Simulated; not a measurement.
# Mo2F2Co2, PBE0: a self-consistent calculation at fixed positions

Program: an electronic-structure code (development build), plane waves with its own PAW datasets. The cell is a known structure type with other elements put in, at an estimated volume. It was generated, and needn't be a real material.

## Input

Lengths are in Å, energies in eV and positions fractional. Keys for the starting density, mixing and convergence are left out.

```yaml
crystal:
  lattice:
    - [4.427731, 0.0, 0.0]
    - [0.0, 4.266268, 0.0]
    - [0.0, 0.0, 7.467827]
  atoms:
    - { symbol: Mo, position: [0.0, 0.0, 0.5498] }
    - { symbol: Mo, position: [0.5, 0.5, 0.4502] }
    - { symbol: F, position: [0.0, 0.0, 0.0127] }
    - { symbol: F, position: [0.5, 0.5, 0.9873] }
    - { symbol: Co, position: [0.0, 0.5, 0.2725] }
    - { symbol: Co, position: [0.5, 0.0, 0.7275] }
kpoints:
  mp_grid: { grid: [2, 3, 1], shift: [0, 0, 0] }
magnetization:
  spin_polarized: false
scf:
  occupations: { method: gaussian, width: 0.26 }
hamiltonian:
  pseudopotentials: { kind: paw }
  xc: pbe0
basis:
  ecutwfc: 420
```

## Result

The hybrid ran on the mesh above. Its free energy and density were then corrected to a 4×4×3 mesh, by adding the change that a PBE run showed between the two meshes.

- Free energy: -21764.4857 eV per cell, -3627.4143 eV per atom (its zero depends on the PAW datasets)
- Valence electrons: 76
- k-points at the start of the run: 4
- Spin: not polarised

Electrons near each atom are the smooth valence density's integral over a sphere (radii in Å: Mo 1.40, F 0.96, Co 1.39). The spheres may overlap, only waves up to 11 Å⁻¹ are summed, and the values aren't ionic charges.

| Atom | Electrons |
|---|---|
| Mo 1 | 12.11 |
| Mo 2 | 12.11 |
| F 3 | 6.57 |
| F 4 | 6.57 |
| Co 5 | 16.00 |
| Co 6 | 16.00 |

Long-wave Fourier components of the smooth valence density, as its integral over the cell times exp(-iG·r), in electrons:

| h k l | d, Å | Re | Im |
|---|---|---|---|
| 0 0 1 | 7.468 | -14.4 | 0.00 |
| 1 0 1 | 3.809 | 0.00 | -22.7 |
| 1 0 -1 | 3.809 | 0.00 | 22.7 |
| 0 0 2 | 3.734 | 1.30 | 0.00 |
| 0 1 1 | 3.704 | 0.00 | 31.6 |
| 0 1 -1 | 3.704 | 0.00 | -31.6 |
| 1 1 0 | 3.072 | 1.28 | 0.00 |
| 1 -1 0 | 3.072 | 1.28 | 0.00 |
| 1 0 2 | 2.854 | 0.00 | -2.52 |
| 1 0 -2 | 2.854 | 0.00 | 2.52 |
| 1 1 1 | 2.841 | 0.80 | 0.00 |
| 1 1 -1 | 2.841 | 0.80 | 0.00 |
| 1 -1 1 | 2.841 | 0.80 | 0.00 |
| 1 -1 -1 | 2.841 | 0.80 | 0.00 |

A later search on this cell and these settings reached a state 50 meV per atom lower, so the state above isn't the ground state.
